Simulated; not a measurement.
# Rb3Br3Cu5Zr, r2SCAN: a self-consistent calculation at fixed positions

Program: an electronic-structure code (development build), plane waves with its own PAW datasets. The cell is a stack of two films. It was generated, and needn't be a real material.

## Input

Lengths are in Å, energies in eV and positions fractional. Keys for the starting density, mixing and convergence are left out.

```yaml
crystal:
  lattice:
    - [5.027424, -1.7e-05, 0.081329]
    - [2.513727, -4.23598, 0.013389]
    - [0.280779, 0.108731, 16.987491]
  atoms:
    - { symbol: Rb, position: [0.81043, 0.42109, 0.069345] }
    - { symbol: Rb, position: [0.126478, 0.797108, 0.287387] }
    - { symbol: Rb, position: [0.488878, 0.127783, 0.53482] }
    - { symbol: Br, position: [0.446397, 0.106739, 0.178066] }
    - { symbol: Br, position: [0.824984, 0.475672, 0.417159] }
    - { symbol: Br, position: [0.104691, 0.767236, 0.664111] }
    - { symbol: Cu, position: [0.551834, 0.80008, 0.939353] }
    - { symbol: Cu, position: [0.625229, 0.985006, 0.780224] }
    - { symbol: Cu, position: [0.250881, 0.927137, 0.787155] }
    - { symbol: Cu, position: [0.721507, 0.484927, 0.773029] }
    - { symbol: Cu, position: [0.863085, 0.141621, 0.899986] }
    - { symbol: Zr, position: [0.173235, 0.487475, 0.873025] }
kpoints:
  mp_grid: { grid: [4, 4, 1], shift: [0.5, 0.5, 0.0] }
magnetization:
  spin_polarized: false
scf:
  occupations: { method: fermi_dirac }
  lower_state_search: "off"
hamiltonian:
  pseudopotentials: { kind: paw }
  xc: r2scan
basis:
  ecutwfc: 500
```

## Result

- Free energy: -55569.5842 eV per cell, -4630.7987 eV per atom (its zero depends on the PAW datasets)
- Energy extrapolated to zero smearing: -55569.5064 eV per cell
- Valence electrons: 155
- k-points at the start of the run: 8
- Spin: not polarised

Electrons near each atom are the smooth valence density's integral over a sphere (radii in Å: Rb 1.40, Br 1.40, Cu 1.40, Zr 1.40). The spheres may overlap, only waves up to 11 Å⁻¹ are summed, and the values aren't ionic charges.

| Atom | Electrons |
|---|---|
| Rb 1 | 7.50 |
| Rb 2 | 7.46 |
| Rb 3 | 7.44 |
| Br 4 | 6.13 |
| Br 5 | 6.10 |
| Br 6 | 6.08 |
| Cu 7 | 18.26 |
| Cu 8 | 18.85 |
| Cu 9 | 18.98 |
| Cu 10 | 18.57 |
| Cu 11 | 18.46 |
| Zr 12 | 9.76 |

Long-wave Fourier components of the smooth valence density, as its integral over the cell times exp(-iG·r), in electrons:

| h k l | d, Å | Re | Im |
|---|---|---|---|
| 0 0 1 | 16.980 | 42.4 | 67.9 |
| 0 0 2 | 8.490 | -30.7 | 50.2 |
| 0 0 3 | 5.660 | -32.3 | -6.22 |
| 1 1 0 | 4.323 | -0.04 | -26.1 |
| 1 0 0 | 4.322 | -14.1 | 22.8 |
| 0 0 4 | 4.245 | 15.1 | -10.4 |
| 0 1 0 | 4.236 | 22.5 | 8.97 |
| 1 0 1 | 4.223 | -19.1 | 2.87 |
| 1 1 1 | 4.211 | 18.3 | -15.6 |
| 1 1 -1 | 4.168 | -13.4 | -21.5 |
| 1 0 -1 | 4.154 | 9.45 | 25.7 |
| 0 1 -1 | 4.122 | 14.6 | -14.5 |
| 0 1 1 | 4.097 | 1.72 | 20.1 |
| 1 0 2 | 3.906 | -10.8 | 9.13 |

This state isn't known to be the ground state.
